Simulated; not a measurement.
# Te2BrIBi2, PBE: a self-consistent calculation at fixed positions

Program: an electronic-structure code (development build), plane waves with its own PAW datasets. The cell is a crystal's, with a point defect. It was generated, and needn't be a real material.

## Input

Lengths are in Å, energies in eV and positions fractional. Keys for the starting density, mixing and convergence are left out.

```yaml
crystal:
  lattice:
    - [6.489615, 3.749885, 0.027136]
    - [-2.14919, 3.72561, -0.020973]
    - [0.03783, -0.016245, 6.781444]
  atoms:
    - { symbol: Te, position: [0.330858, 0.056035, 0.416752] }
    - { symbol: Te, position: [0.867527, 0.449704, 0.418102] }
    - { symbol: Br, position: [0.157793, 0.46119, 0.714196] }
    - { symbol: I, position: [0.659401, 0.992977, 0.720225] }
    - { symbol: Bi, position: [0.014774, 0.017082, 0.007107] }
    - { symbol: Bi, position: [0.516886, 0.481074, 0.001082] }
kpoints:
  mp_grid: { grid: [3, 4, 3], shift: [0.0, 0.5, 0.5] }
magnetization:
  spin_polarized: false
scf:
  occupations: { method: fermi_dirac }
  lower_state_search: "off"
hamiltonian:
  pseudopotentials: { kind: paw }
  xc: pbe
basis:
  ecutwfc: 420
```

## Result

- Free energy: -49047.0333 eV per cell, -8174.5055 eV per atom (its zero depends on the PAW datasets)
- Energy extrapolated to zero smearing: -49046.9667 eV per cell
- Valence electrons: 86
- k-points at the start of the run: 18
- Spin: not polarised

Electrons near each atom are the smooth valence density's integral over a sphere (radii in Å: Te 1.40, Br 1.40, I 1.40, Bi 1.40). The spheres may overlap, only waves up to 11 Å⁻¹ are summed, and the values aren't ionic charges.

| Atom | Electrons |
|---|---|
| Te 1 | 13.92 |
| Te 2 | 13.92 |
| Br 3 | 5.99 |
| I 4 | 15.02 |
| Bi 5 | 12.56 |
| Bi 6 | 12.62 |

Long-wave Fourier components of the smooth valence density, as its integral over the cell times exp(-iG·r), in electrons:

| h k l | d, Å | Re | Im |
|---|---|---|---|
| 1 0 0 | 7.495 | -2.28 | 6.11 |
| 0 0 1 | 6.781 | -3.05 | 5.59 |
| 1 0 1 | 5.047 | -9.59 | -5.74 |
| 1 0 -1 | 5.010 | 6.84 | 6.55 |
| 0 1 0 | 4.301 | 8.27 | -10.7 |
| 2 0 0 | 3.748 | 5.30 | 2.32 |
| 1 1 0 | 3.732 | -3.60 | -6.66 |
| 1 -1 0 | 3.729 | 0.32 | -4.43 |
| 0 1 -1 | 3.648 | 1.99 | -3.36 |
| 0 1 1 | 3.616 | -4.45 | 11.6 |
| 0 0 2 | 3.390 | 14.6 | 11.5 |
| 2 0 1 | 3.290 | 45.0 | -20.1 |
| 1 -1 1 | 3.284 | 7.39 | 7.01 |
| 1 1 -1 | 3.276 | 47.4 | 13.0 |

This state isn't known to be the ground state.
